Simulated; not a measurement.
# CH3F, BLYP: a self-consistent calculation at fixed positions

Program: an electronic-structure code (development build), plane waves with its own PAW datasets. The system is an isolated atom, molecule or cluster in a periodic box.

## Input

Lengths are in Å, energies in eV and positions fractional. Keys for the starting density, mixing and convergence are left out.

```yaml
crystal:
  lattice:
    - [10.949437, 0.0, 0.0]
    - [0.0, 11.195372, 0.0]
    - [0.0, 0.0, 10.725848]
  atoms:
    - { symbol: C, position: [0.490044754, 0.484933176, 0.529930947] }
    - { symbol: H, position: [0.441797469, 0.413088836, 0.562677638] }
    - { symbol: F, position: [0.422367191, 0.586911164, 0.560492014] }
    - { symbol: H, position: [0.577632809, 0.494614091, 0.568828206] }
    - { symbol: H, position: [0.491436648, 0.483773593, 0.431171794] }
kpoints:
  mp_grid: { grid: [1, 1, 1], shift: [0.0, 0.0, 0.0] }
magnetization:
  spin_polarized: false
scf:
  occupations: { method: fermi_dirac }
  lower_state_search: "off"
hamiltonian:
  pseudopotentials: { kind: paw }
  xc: blyp
basis:
  ecutwfc: 420
```

## Result

- Free energy: -1110.2052 eV per cell, -222.0410 eV per atom (its zero depends on the PAW datasets)
- Energy extrapolated to zero smearing: -1110.2052 eV per cell
- Valence electrons: 14
- k-points at the start of the run: 1
- Spin: not polarised

Electrons near each atom are the smooth valence density's integral over a sphere (radii in Å: C 1.06, H 0.66, F 0.96). The spheres may overlap, only waves up to 11 Å⁻¹ are summed, and the values aren't ionic charges.

| Atom | Electrons |
|---|---|
| C 1 | 4.90 |
| H 2 | 0.98 |
| F 3 | 6.80 |
| H 4 | 0.94 |
| H 5 | 0.93 |

Long-wave Fourier components of the smooth valence density, as its integral over the cell times exp(-iG·r), in electrons:

| h k l | d, Å | Re | Im |
|---|---|---|---|
| 0 1 0 | 11.195 | -12.4 | 2.72 |
| 1 0 0 | 10.949 | -12.6 | -3.49 |
| 0 0 1 | 10.726 | -12.8 | 3.67 |
| 1 1 0 | 7.828 | 12.7 | 0.62 |
| 1 -1 0 | 7.828 | 9.66 | 5.16 |
| 0 1 1 | 7.745 | 10.2 | -5.60 |
| 0 1 -1 | 7.745 | 12.4 | 0.69 |
| 1 0 1 | 7.662 | 12.7 | -0.03 |
| 1 0 -1 | 7.662 | 10.3 | 6.39 |
| 1 1 1 | 6.323 | -11.6 | 2.74 |
| 1 1 -1 | 6.323 | -11.6 | -3.90 |
| 1 -1 1 | 6.323 | -10.8 | -2.49 |
| 1 -1 -1 | 6.323 | -6.91 | -6.88 |
| 0 2 0 | 5.598 | 8.37 | -4.25 |

This state isn't known to be the ground state.
